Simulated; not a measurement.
# S4Rb4Cd2, PBE: a self-consistent calculation at fixed positions

Program: an electronic-structure code (development build), plane waves with its own PAW datasets. The cell is a known structure type with other elements put in, then strained and with its atoms displaced. It was generated, and needn't be a real material.

## Input

Lengths are in Å, energies in eV and positions fractional. Keys for the starting density, mixing and convergence are left out.

```yaml
crystal:
  lattice:
    - [0.072014, -0.08485, 6.549344]
    - [7.408849, -0.034518, 0.081441]
    - [3.636561, 7.008186, -3.322508]
  atoms:
    - { symbol: S, position: [0.901354, 0.231509, 0.822465] }
    - { symbol: S, position: [0.042968, 0.728583, 0.149641] }
    - { symbol: S, position: [0.598857, 0.082058, 0.224047] }
    - { symbol: S, position: [0.399767, 0.914903, 0.7996] }
    - { symbol: Rb, position: [0.119477, 0.179428, 0.279074] }
    - { symbol: Rb, position: [0.849461, 0.813002, 0.690869] }
    - { symbol: Rb, position: [0.351967, 0.469644, 0.706208] }
    - { symbol: Rb, position: [0.645327, 0.521032, 0.289968] }
    - { symbol: Cd, position: [0.253609, 0.99848, 0.006598] }
    - { symbol: Cd, position: [0.751583, 0.963678, 0.013075] }
kpoints:
  mp_grid: { grid: [3, 3, 3], shift: [0.5, 0.5, 0.0] }
magnetization:
  spin_polarized: false
scf:
  occupations: { method: fermi_dirac }
  lower_state_search: "off"
hamiltonian:
  pseudopotentials: { kind: paw }
  xc: pbe
basis:
  ecutwfc: 420
```

## Result

- Free energy: -33194.5860 eV per cell, -3319.4586 eV per atom (its zero depends on the PAW datasets)
- Energy extrapolated to zero smearing: -33194.5860 eV per cell
- Valence electrons: 100
- k-points at the start of the run: 14
- Spin: not polarised

Electrons near each atom are the smooth valence density's integral over a sphere (radii in Å: S 1.32, Rb 1.40, Cd 1.40). The spheres may overlap, only waves up to 11 Å⁻¹ are summed, and the values aren't ionic charges.

| Atom | Electrons |
|---|---|
| S 1 | 5.39 |
| S 2 | 5.56 |
| S 3 | 5.25 |
| S 4 | 5.31 |
| Rb 5 | 7.46 |
| Rb 6 | 7.46 |
| Rb 7 | 7.44 |
| Rb 8 | 7.45 |
| Cd 9 | 18.88 |
| Cd 10 | 19.15 |

Long-wave Fourier components of the smooth valence density, as its integral over the cell times exp(-iG·r), in electrons:

| h k l | d, Å | Re | Im |
|---|---|---|---|
| 0 0 1 | 6.981 | 36.7 | -2.40 |
| 0 1 0 | 6.567 | 36.4 | 4.03 |
| 0 1 1 | 6.520 | 33.3 | 2.71 |
| 1 0 -1 | 5.986 | -1.18 | 0.11 |
| 1 0 0 | 5.870 | 1.34 | 2.42 |
| 1 1 0 | 4.959 | -3.26 | 0.28 |
| 1 -1 -1 | 4.853 | 3.78 | -0.67 |
| 1 1 -1 | 4.092 | 2.85 | -1.90 |
| 1 -1 -2 | 4.010 | -1.64 | 1.30 |
| 1 1 1 | 3.996 | -8.47 | 0.09 |
| 1 -1 0 | 3.961 | 10.4 | 0.03 |
| 0 1 -1 | 3.957 | 38.5 | 5.19 |
| 0 1 2 | 3.925 | 39.6 | 3.66 |
| 1 0 -2 | 3.840 | 1.27 | 1.15 |

This state isn't known to be the ground state.
